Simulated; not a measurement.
# Cd2Yb4Se8, PBE: a self-consistent calculation at fixed positions

Program: an electronic-structure code (development build), plane waves with its own PAW datasets. The cell is strained, with displaced atoms. It was generated, and needn't be a real material.

## Input

Lengths are in Å, energies in eV and positions fractional. Keys for the starting density, mixing and convergence are left out.

```yaml
crystal:
  lattice:
    - [-0.217692, 5.845696, 5.878975]
    - [5.384664, -0.264827, 5.92611]
    - [5.326785, 5.834952, -0.206949]
  atoms:
    - { symbol: Cd, position: [0.000751, 0.006197, 0.995639] }
    - { symbol: Cd, position: [0.245645, 0.223366, 0.242659] }
    - { symbol: Yb, position: [0.591842, 0.64748, 0.647113] }
    - { symbol: Yb, position: [0.107696, 0.598218, 0.598679] }
    - { symbol: Yb, position: [0.584366, 0.624863, 0.117573] }
    - { symbol: Yb, position: [0.604547, 0.106714, 0.649515] }
    - { symbol: Se, position: [0.398964, 0.383068, 0.355278] }
    - { symbol: Se, position: [0.361208, 0.86753, 0.890067] }
    - { symbol: Se, position: [0.376545, 0.392351, 0.868186] }
    - { symbol: Se, position: [0.843699, 0.37399, 0.843249] }
    - { symbol: Se, position: [0.873499, 0.426175, 0.358198] }
    - { symbol: Se, position: [0.918148, 0.927704, 0.803894] }
    - { symbol: Se, position: [0.353169, 0.903481, 0.368056] }
    - { symbol: Se, position: [0.852311, 0.897564, 0.361107] }
kpoints:
  mp_grid: { grid: [3, 3, 3], shift: [0.0, 0.0, 0.0] }
magnetization:
  spin_polarized: false
scf:
  occupations: { method: fermi_dirac }
  lower_state_search: "off"
hamiltonian:
  pseudopotentials: { kind: paw }
  xc: pbe
basis:
  ecutwfc: 420
```

## Result

- Free energy: -115455.0838 eV per cell, -8246.7917 eV per atom (its zero depends on the PAW datasets)
- Energy extrapolated to zero smearing: -115454.7018 eV per cell
- Valence electrons: 264
- k-points at the start of the run: 14
- Spin: not polarised

Electrons near each atom are the smooth valence density's integral over a sphere (radii in Å: Cd 1.40, Yb 1.40, Se 1.40). The spheres may overlap, only waves up to 11 Å⁻¹ are summed, and the values aren't ionic charges.

| Atom | Electrons |
|---|---|
| Cd 1 | 19.03 |
| Cd 2 | 18.99 |
| Yb 3 | 22.10 |
| Yb 4 | 21.96 |
| Yb 5 | 22.03 |
| Yb 6 | 21.96 |
| Se 7 | 15.20 |
| Se 8 | 15.30 |
| Se 9 | 15.08 |
| Se 10 | 15.10 |
| Se 11 | 14.95 |
| Se 12 | 15.10 |
| Se 13 | 15.21 |
| Se 14 | 15.11 |

Long-wave Fourier components of the smooth valence density, as its integral over the cell times exp(-iG·r), in electrons:

| h k l | d, Å | Re | Im |
|---|---|---|---|
| 0 1 0 | 6.827 | -6.91 | 11.6 |
| 1 0 0 | 6.778 | -19.2 | 4.01 |
| 0 0 1 | 6.732 | -11.9 | 16.4 |
| 1 1 1 | 6.431 | 7.47 | -15.0 |
| 1 1 0 | 6.000 | 8.79 | -6.65 |
| 1 0 1 | 5.963 | -16.1 | -3.70 |
| 0 1 1 | 5.458 | 1.54 | -1.97 |
| 0 1 -1 | 4.325 | 28.5 | -7.99 |
| 2 1 1 | 4.141 | 29.7 | 25.7 |
| 1 -1 0 | 4.129 | 30.7 | 3.75 |
| 1 0 -1 | 4.098 | 26.7 | -3.81 |
| 1 2 1 | 3.980 | 27.1 | 18.5 |
| 1 1 2 | 3.931 | 26.8 | 11.4 |
| 1 -1 1 | 3.652 | 32.1 | -33.9 |

This state isn't known to be the ground state.
